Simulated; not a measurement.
# DyCl2, PBE +U with spin-orbit coupling: a self-consistent calculation at fixed positions

Program: an electronic-structure code (development build), plane waves with its own PAW datasets. The cell is a known structure type with other elements put in, at an estimated volume, with no exact symmetry. It was generated, and needn't be a real material.

## Input

Lengths are in Å, energies in eV and positions fractional. Keys for the starting density, mixing and convergence are left out.

```yaml
crystal:
  lattice:
    - [0.0, 3.33185389, 3.33185389]
    - [3.33185389, 0.0, 3.33185389]
    - [3.33185389, 3.33185389, 0.0]
  atoms:
    - { symbol: Dy, position: [0.979781425, 0.032618673, 0.99712165] }
    - { symbol: Cl, position: [0.241608272, 0.220061724, 0.250563088] }
    - { symbol: Cl, position: [0.759713436, 0.730257745, 0.729083788] }
kpoints:
  mp_grid: { grid: [5, 5, 5], shift: [0.0, 0.0, 0.0] }
magnetization:
  noncollinear: true
  spin_orbit: true
scf:
  occupations: { method: fermi_dirac, width: 0.0263 }
hamiltonian:
  pseudopotentials: { kind: paw_fr }
  xc: pbe
  hubbard:
    projectors: all-electron-ortho-atomic
    sites: [{ species: Dy, l: f, u_eff: 4.92 }]
basis:
  ecutwfc: 420
```

## Result

- Free energy: -12779.6870 eV per cell, -4259.8957 eV per atom (its zero depends on the PAW datasets)
- Energy extrapolated to zero smearing: -12779.6870 eV per cell
- Valence electrons: 34
- k-points at the start of the run: 63
- Spin: spinor wavefunctions, with every site's spin moment under 0.01 μB

Electrons near each atom are the smooth valence density's integral over a sphere (radii in Å: Dy 1.40, Cl 1.28). The spheres may overlap, only waves up to 11 Å⁻¹ are summed, and the values aren't ionic charges.

| Atom | Electrons |
|---|---|
| Dy 1 | 17.95 |
| Cl 2 | 6.31 |
| Cl 3 | 6.31 |

Eigenvalues of the Hubbard occupation matrices (spin and orbital together):

- Dy 1 4f: 0.00 0.00 0.00 0.00 0.99 0.99 0.99 0.99 1.00 1.00 1.00 1.00 1.00 1.00

Long-wave Fourier components of the smooth valence density, as the integral over the cell of the density times exp(-iG·r), in electrons:

| h k l | d, Å | Re | Im |
|---|---|---|---|
| 0 0 1 | 3.847 | 14.2 | 0.23 |
| 0 1 0 | 3.847 | 14.8 | -2.96 |
| 1 0 0 | 3.847 | 15.2 | 1.87 |
| 1 1 1 | 3.847 | 14.6 | -0.92 |
| 0 1 1 | 3.332 | 5.53 | -4.37 |
| 1 0 1 | 3.332 | 5.42 | 1.50 |
| 1 1 0 | 3.332 | 5.64 | -2.32 |
| 1 -1 0 | 2.356 | 14.5 | 2.72 |
| 0 1 -1 | 2.356 | 14.8 | -1.92 |
| 1 0 -1 | 2.356 | 15.0 | 0.84 |
| 1 2 1 | 2.356 | 14.4 | -1.12 |
| 2 1 1 | 2.356 | 15.0 | 1.66 |
| 1 1 2 | 2.356 | 14.9 | 0.81 |
| 0 2 1 | 2.009 | 8.22 | -3.38 |

A later search on this cell and these settings reached a lower state, so the state above isn't the ground state. An open f shell has many self-consistent states, and a run often ends in a higher one.
